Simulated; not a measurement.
# U2, a composed functional: a self-consistent calculation at fixed positions

Program: an electronic-structure code (development build), plane waves with its own PAW datasets. The cell matches entry 1527120 of the Crystallography Open Database, at 1.000 times its volume per atom.

## Input

Lengths are in Å, energies in eV and positions fractional. Keys for the starting density, mixing and convergence are left out.

```yaml
crystal:
  lattice:
    - [1.4222, 2.93445, 0.0]
    - [1.4222, -2.93445, 0.0]
    - [0.0, 0.0, -4.9316]
  atoms:
    - { symbol: U, position: [0.10228, 0.89772, 0.75] }
    - { symbol: U, position: [0.89772, 0.10228, 0.25] }
kpoints:
  mp_grid: { grid: [7, 7, 4], shift: [0.5, 0.5, 0.5] }
magnetization:
  spin_polarized: false
scf:
  occupations: { method: fermi_dirac }
hamiltonian:
  pseudopotentials: { kind: paw }
  xc: { exchange: b88, correlation: lda }
basis:
  ecutwfc: 420
```

## Result

- Free energy: -28502.4612 eV per cell, -14251.2306 eV per atom (its zero depends on the PAW datasets)
- Energy extrapolated to zero smearing: -28502.3796 eV per cell
- Valence electrons: 28
- k-points at the start of the run: 32
- Spin: not polarised

Electrons near each atom are the smooth valence density's integral over a sphere (radii in Å: U 1.40). The spheres may overlap, only waves up to 11 Å⁻¹ are summed, and the values aren't ionic charges.

| Atom | Electrons |
|---|---|
| U 1 | 11.63 |
| U 2 | 11.63 |

Long-wave Fourier components of the smooth valence density, as the integral over the cell of the density times exp(-iG·r), in electrons:

| h k l | d, Å | Re | Im |
|---|---|---|---|
| 1 -1 0 | 2.934 | 3.05 | 0.00 |
| 0 1 0 | 2.560 | 6.53 | 0.00 |
| 1 0 0 | 2.560 | 6.53 | 0.00 |
| 1 -1 1 | 2.522 | 7.42 | 0.00 |
| 1 -1 -1 | 2.522 | -7.42 | 0.00 |
| 0 0 2 | 2.466 | -7.29 | 0.00 |
| 0 1 1 | 2.272 | -3.49 | 0.00 |
| 0 1 -1 | 2.272 | 3.49 | 0.00 |
| 1 0 1 | 2.272 | 3.49 | 0.00 |
| 1 0 -1 | 2.272 | -3.49 | 0.00 |
| 1 -1 2 | 1.888 | -0.80 | 0.00 |
| 1 -1 -2 | 1.888 | -0.80 | 0.00 |
| 0 1 2 | 1.776 | -1.73 | 0.00 |
| 0 1 -2 | 1.776 | -1.73 | 0.00 |

This state isn't known to be the ground state.
